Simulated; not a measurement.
# Cs2Ag6Se4, a composed functional: a self-consistent calculation at fixed positions

Program: an electronic-structure code (development build), plane waves with its own PAW datasets. The cell is a known structure type with other elements put in, at an estimated volume, with no exact symmetry. It was generated, and needn't be a real material.

## Input

Lengths are in Å, energies in eV and positions fractional. Keys for the starting density, mixing and convergence are left out.

```yaml
crystal:
  lattice:
    - [-0.02527986, 4.25259141, -0.06167837]
    - [8.37497612, -2.17394679, 0.13638505]
    - [3.38789585, 0.09672276, -8.31862494]
  atoms:
    - { symbol: Cs, position: [0.083052, 0.239281, 0.94581] }
    - { symbol: Cs, position: [0.794174, 0.752303, 0.04507] }
    - { symbol: Ag, position: [0.595763, 0.208929, 0.354445] }
    - { symbol: Ag, position: [0.430387, 0.815741, 0.618774] }
    - { symbol: Se, position: [0.581714, 0.025169, 0.764764] }
    - { symbol: Se, position: [0.42473, 0.929508, 0.19397] }
    - { symbol: Ag, position: [0.062024, 0.15339, 0.645125] }
    - { symbol: Ag, position: [0.921297, 0.859626, 0.405778] }
    - { symbol: Se, position: [0.188614, 0.360019, 0.335235] }
    - { symbol: Se, position: [0.878745, 0.621168, 0.663452] }
    - { symbol: Ag, position: [0.721244, 0.362545, 0.537005] }
    - { symbol: Ag, position: [0.338765, 0.627553, 0.444089] }
kpoints:
  mp_grid: { grid: [5, 3, 2], shift: [0.0, 0.5, 0.0] }
magnetization:
  spin_polarized: false
scf:
  occupations: { method: fermi_dirac, width: 0.0152 }
  lower_state_search: "off"
hamiltonian:
  pseudopotentials: { kind: paw }
  xc: { exchange: r2scan, correlation: pbesol }
basis:
  ecutwfc: 500
```

## Result

- Free energy: -79005.6020 eV per cell, -6583.8002 eV per atom (its zero depends on the PAW datasets)
- Energy extrapolated to zero smearing: -79005.6020 eV per cell
- Valence electrons: 196
- k-points at the start of the run: 16
- Spin: not polarised

Electrons near each atom are the smooth valence density's integral over a sphere (radii in Å: Cs 1.40, Ag 1.40, Se 1.40). The spheres may overlap, only waves up to 11 Å⁻¹ are summed, and the values aren't ionic charges.

| Atom | Electrons |
|---|---|
| Cs 1 | 6.72 |
| Cs 2 | 6.77 |
| Ag 3 | 18.24 |
| Ag 4 | 18.25 |
| Se 5 | 15.59 |
| Se 6 | 15.14 |
| Ag 7 | 18.53 |
| Ag 8 | 18.19 |
| Se 9 | 15.28 |
| Se 10 | 15.22 |
| Ag 11 | 18.24 |
| Ag 12 | 18.14 |

Long-wave Fourier components of the smooth valence density, as the integral over the cell of the density times exp(-iG·r), in electrons:

| h k l | d, Å | Re | Im |
|---|---|---|---|
| 0 0 1 | 8.358 | -78.5 | 1.29 |
| 0 1 0 | 7.783 | 17.9 | 0.45 |
| 0 1 1 | 7.147 | 12.4 | 5.51 |
| 0 1 -1 | 4.876 | 19.1 | -5.09 |
| 0 1 2 | 4.416 | -9.50 | 1.01 |
| 0 0 2 | 4.179 | -2.82 | -3.83 |
| 0 2 1 | 4.157 | 52.8 | 2.65 |
| 1 -1 0 | 4.123 | -21.6 | 10.9 |
| 1 0 0 | 4.079 | -12.7 | 5.25 |
| 0 2 0 | 3.892 | -24.2 | 9.23 |
| 1 0 1 | 3.857 | -14.8 | 7.27 |
| 1 -1 -1 | 3.804 | 8.63 | 2.98 |
| 1 -1 1 | 3.600 | 4.29 | -3.74 |
| 0 2 2 | 3.574 | -29.7 | 3.89 |

This state isn't known to be the ground state.
